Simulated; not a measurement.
# Pb4I4F4, PBE: a self-consistent calculation at fixed positions

Program: an electronic-structure code (development build), plane waves with its own PAW datasets. The cell is disordered. It was generated, and needn't be a real material.

## Input

Lengths are in Å, energies in eV and positions fractional. Keys for the starting density, mixing and convergence are left out.

```yaml
crystal:
  lattice:
    - [7.073631, -0.257789, -0.280484]
    - [-0.457346, 6.224473, 1.511903]
    - [0.671248, 0.228302, 7.666487]
  atoms:
    - { symbol: Pb, position: [0.833318, 0.244227, 0.754399] }
    - { symbol: Pb, position: [0.203942, 0.475811, 0.041271] }
    - { symbol: Pb, position: [0.064775, 0.941929, 0.094236] }
    - { symbol: Pb, position: [0.204145, 0.622436, 0.48881] }
    - { symbol: I, position: [0.446758, 0.903481, 0.736777] }
    - { symbol: I, position: [0.13807, 0.126676, 0.455703] }
    - { symbol: I, position: [0.67322, 0.799253, 0.385334] }
    - { symbol: I, position: [0.877261, 0.740044, 0.773499] }
    - { symbol: F, position: [0.771045, 0.188482, 0.125199] }
    - { symbol: F, position: [0.804218, 0.56518, 0.154771] }
    - { symbol: F, position: [0.437744, 0.232624, 0.899163] }
    - { symbol: F, position: [0.551957, 0.706542, 0.076245] }
kpoints:
  mp_grid: { grid: [3, 3, 3], shift: [0.0, 0.5, 0.5] }
magnetization:
  spin_polarized: false
scf:
  occupations: { method: fermi_dirac }
  lower_state_search: "off"
hamiltonian:
  pseudopotentials: { kind: paw }
  xc: pbe
basis:
  ecutwfc: 420
```

## Result

- Free energy: -80906.2529 eV per cell, -6742.1877 eV per atom (its zero depends on the PAW datasets)
- Energy extrapolated to zero smearing: -80906.1429 eV per cell
- Valence electrons: 152
- k-points at the start of the run: 14
- Spin: not polarised

Electrons near each atom are the smooth valence density's integral over a sphere (radii in Å: Pb 1.40, I 1.40, F 0.96). The spheres may overlap, only waves up to 11 Å⁻¹ are summed, and the values aren't ionic charges.

| Atom | Electrons |
|---|---|
| Pb 1 | 11.77 |
| Pb 2 | 11.74 |
| Pb 3 | 11.81 |
| Pb 4 | 11.84 |
| I 5 | 15.00 |
| I 6 | 15.09 |
| I 7 | 14.91 |
| I 8 | 15.05 |
| F 9 | 6.56 |
| F 10 | 6.55 |
| F 11 | 6.58 |
| F 12 | 6.56 |

Long-wave Fourier components of the smooth valence density, as its integral over the cell times exp(-iG·r), in electrons:

| h k l | d, Å | Re | Im |
|---|---|---|---|
| 0 0 1 | 7.417 | 5.05 | 7.87 |
| 1 0 0 | 7.014 | 13.6 | 2.79 |
| 0 1 0 | 6.152 | 12.7 | 21.6 |
| 0 1 1 | 5.504 | -8.62 | -0.22 |
| 1 0 1 | 5.311 | -4.30 | 1.98 |
| 1 -1 0 | 4.962 | 7.11 | 11.7 |
| 1 0 -1 | 4.905 | 0.77 | 13.3 |
| 1 -1 -1 | 4.460 | -12.0 | 11.7 |
| 1 1 0 | 4.349 | -13.5 | -8.01 |
| 0 1 -1 | 4.218 | -11.5 | -14.2 |
| 1 1 1 | 4.210 | 3.94 | 5.99 |
| 1 -1 1 | 3.854 | 5.35 | -30.0 |
| 0 0 2 | 3.709 | 2.71 | -2.39 |
| 0 1 2 | 3.628 | -10.9 | -1.19 |

This state isn't known to be the ground state.
